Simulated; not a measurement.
# CrF6K2Na, PBEsol: a self-consistent calculation at fixed positions

Program: an electronic-structure code (development build), plane waves with its own PAW datasets. The cell matches entry 1518171 of the Crystallography Open Database, at 1.024 times its volume per atom.

## Input

Lengths are in Å, energies in eV and positions fractional. Keys for the starting density, mixing and convergence are left out.

```yaml
crystal:
  lattice:
    - [0.0, 4.170143, 4.170143]
    - [4.170143, 0.0, 4.170143]
    - [4.170143, 4.170143, 0.0]
  atoms:
    - { symbol: Cr, position: [0.0, 0.0, 0.0] }
    - { symbol: F, position: [0.7707, 0.2293, 0.2293] }
    - { symbol: F, position: [0.2293, 0.7707, 0.2293] }
    - { symbol: F, position: [0.2293, 0.7707, 0.7707] }
    - { symbol: F, position: [0.7707, 0.2293, 0.7707] }
    - { symbol: F, position: [0.2293, 0.2293, 0.7707] }
    - { symbol: F, position: [0.7707, 0.7707, 0.2293] }
    - { symbol: K, position: [0.25, 0.25, 0.25] }
    - { symbol: K, position: [0.75, 0.75, 0.75] }
    - { symbol: Na, position: [0.5, 0.5, 0.5] }
kpoints:
  mp_grid: { grid: [4, 4, 4], shift: [0.0, 0.0, 0.0] }
magnetization:
  spin_polarized: false
scf:
  occupations: { method: fermi_dirac }
  lower_state_search: "off"
hamiltonian:
  pseudopotentials: { kind: paw }
  xc: pbesol
basis:
  ecutwfc: 420
```

## Result

- Free energy: -12669.4145 eV per cell, -1266.9414 eV per atom (its zero depends on the PAW datasets)
- Energy extrapolated to zero smearing: -12669.2106 eV per cell
- Valence electrons: 83
- k-points at the start of the run: 8
- Spin: not polarised

Electrons near each atom are the smooth valence density's integral over a sphere (radii in Å: Cr 1.40, F 0.96, K 1.40, Na 1.40). The spheres may overlap, only waves up to 11 Å⁻¹ are summed, and the values aren't ionic charges.

| Atom | Electrons |
|---|---|
| Cr 1 | 14.42 |
| F 2 | 6.71 |
| F 3 | 6.71 |
| F 4 | 6.71 |
| F 5 | 6.71 |
| F 6 | 6.71 |
| F 7 | 6.71 |
| K 8 | 7.80 |
| K 9 | 7.80 |
| Na 10 | 8.49 |

Long-wave Fourier components of the smooth valence density, as its integral over the cell times exp(-iG·r), in electrons:

| h k l | d, Å | Re | Im |
|---|---|---|---|
| 0 0 1 | 4.815 | 8.80 | 0.00 |
| 0 1 0 | 4.815 | 8.80 | 0.00 |
| 1 0 0 | 4.815 | 8.80 | 0.00 |
| 1 1 1 | 4.815 | 8.80 | 0.00 |
| 0 1 1 | 4.170 | 18.5 | 0.00 |
| 1 0 1 | 4.170 | 18.5 | 0.00 |
| 1 1 0 | 4.170 | 18.5 | 0.00 |
| 0 1 -1 | 2.949 | 15.5 | 0.00 |
| 1 0 -1 | 2.949 | 15.5 | 0.00 |
| 1 1 2 | 2.949 | 15.5 | 0.00 |
| 1 2 1 | 2.949 | 15.5 | 0.00 |
| 1 -1 0 | 2.949 | 15.5 | 0.00 |
| 2 1 1 | 2.949 | 15.5 | 0.00 |
| 1 1 -1 | 2.515 | 0.82 | 0.00 |

This state isn't known to be the ground state.
